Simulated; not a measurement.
# B6Ge6Zr, LDA: a self-consistent calculation at fixed positions

Program: an electronic-structure code (development build), plane waves with its own PAW datasets. The cell is a known structure type with other elements put in, at an estimated volume. It was generated, and needn't be a real material.

## Input

Lengths are in Å, energies in eV and positions fractional. Keys for the starting density, mixing and convergence are left out.

```yaml
crystal:
  lattice:
    - [2.410962, 4.175906, 0.0]
    - [-2.410962, 4.175906, 0.0]
    - [0.0, 0.0, 7.599547]
  atoms:
    - { symbol: B, position: [0.5, 0.5, 0.252] }
    - { symbol: B, position: [0.5, 0.0, 0.252] }
    - { symbol: B, position: [0.0, 0.5, 0.252] }
    - { symbol: B, position: [0.0, 0.5, 0.748] }
    - { symbol: B, position: [0.5, 0.0, 0.748] }
    - { symbol: B, position: [0.5, 0.5, 0.748] }
    - { symbol: Ge, position: [0.3333, 0.3334, 0.5] }
    - { symbol: Ge, position: [0.6666, 0.6667, 0.5] }
    - { symbol: Zr, position: [0.0, 0.0, 0.5] }
    - { symbol: Ge, position: [0.0, 0.0, 0.163] }
    - { symbol: Ge, position: [0.0, 0.0, 0.837] }
    - { symbol: Ge, position: [0.3333, 0.3334, 0.0] }
    - { symbol: Ge, position: [0.6666, 0.6667, 0.0] }
kpoints:
  mp_grid: { grid: [4, 4, 3], shift: [0.0, 0.0, 0.5] }
magnetization:
  spin_polarized: false
scf:
  occupations: { method: fermi_dirac, width: 0.0977 }
  lower_state_search: "off"
hamiltonian:
  pseudopotentials: { kind: paw }
  xc: lda
basis:
  ecutwfc: 420
```

## Result

- Free energy: -30254.7000 eV per cell, -2327.2846 eV per atom (its zero depends on the PAW datasets)
- Energy extrapolated to zero smearing: -30254.5675 eV per cell
- Valence electrons: 114
- k-points at the start of the run: 14
- Spin: not polarised

Electrons near each atom are the smooth valence density's integral over a sphere (radii in Å: B 1.15, Ge 1.40, Zr 1.40). The spheres may overlap, only waves up to 11 Å⁻¹ are summed, and the values aren't ionic charges.

| Atom | Electrons |
|---|---|
| B 1 | 2.61 |
| B 2 | 2.61 |
| B 3 | 2.61 |
| B 4 | 2.61 |
| B 5 | 2.61 |
| B 6 | 2.61 |
| Ge 7 | 13.50 |
| Ge 8 | 13.50 |
| Zr 9 | 10.38 |
| Ge 10 | 13.23 |
| Ge 11 | 13.23 |
| Ge 12 | 13.22 |
| Ge 13 | 13.22 |

Long-wave Fourier components of the smooth valence density, as its integral over the cell times exp(-iG·r), in electrons:

| h k l | d, Å | Re | Im |
|---|---|---|---|
| 0 0 1 | 7.599 | 2.77 | 0.00 |
| 0 1 0 | 4.176 | 4.15 | 0.01 |
| 1 0 0 | 4.176 | 4.15 | -0.01 |
| 1 1 0 | 4.176 | 4.16 | 0.00 |
| 0 0 2 | 3.800 | 30.3 | 0.00 |
| 0 1 1 | 3.660 | 3.89 | 0.00 |
| 0 1 -1 | 3.660 | 3.89 | 0.00 |
| 1 0 1 | 3.660 | 3.89 | 0.00 |
| 1 0 -1 | 3.660 | 3.89 | 0.00 |
| 1 1 1 | 3.660 | 3.89 | 0.00 |
| 1 1 -1 | 3.660 | 3.89 | 0.00 |
| 0 1 2 | 2.810 | -19.4 | 0.01 |
| 0 1 -2 | 2.810 | -19.4 | 0.01 |
| 1 0 2 | 2.810 | -19.4 | -0.01 |

This state isn't known to be the ground state.
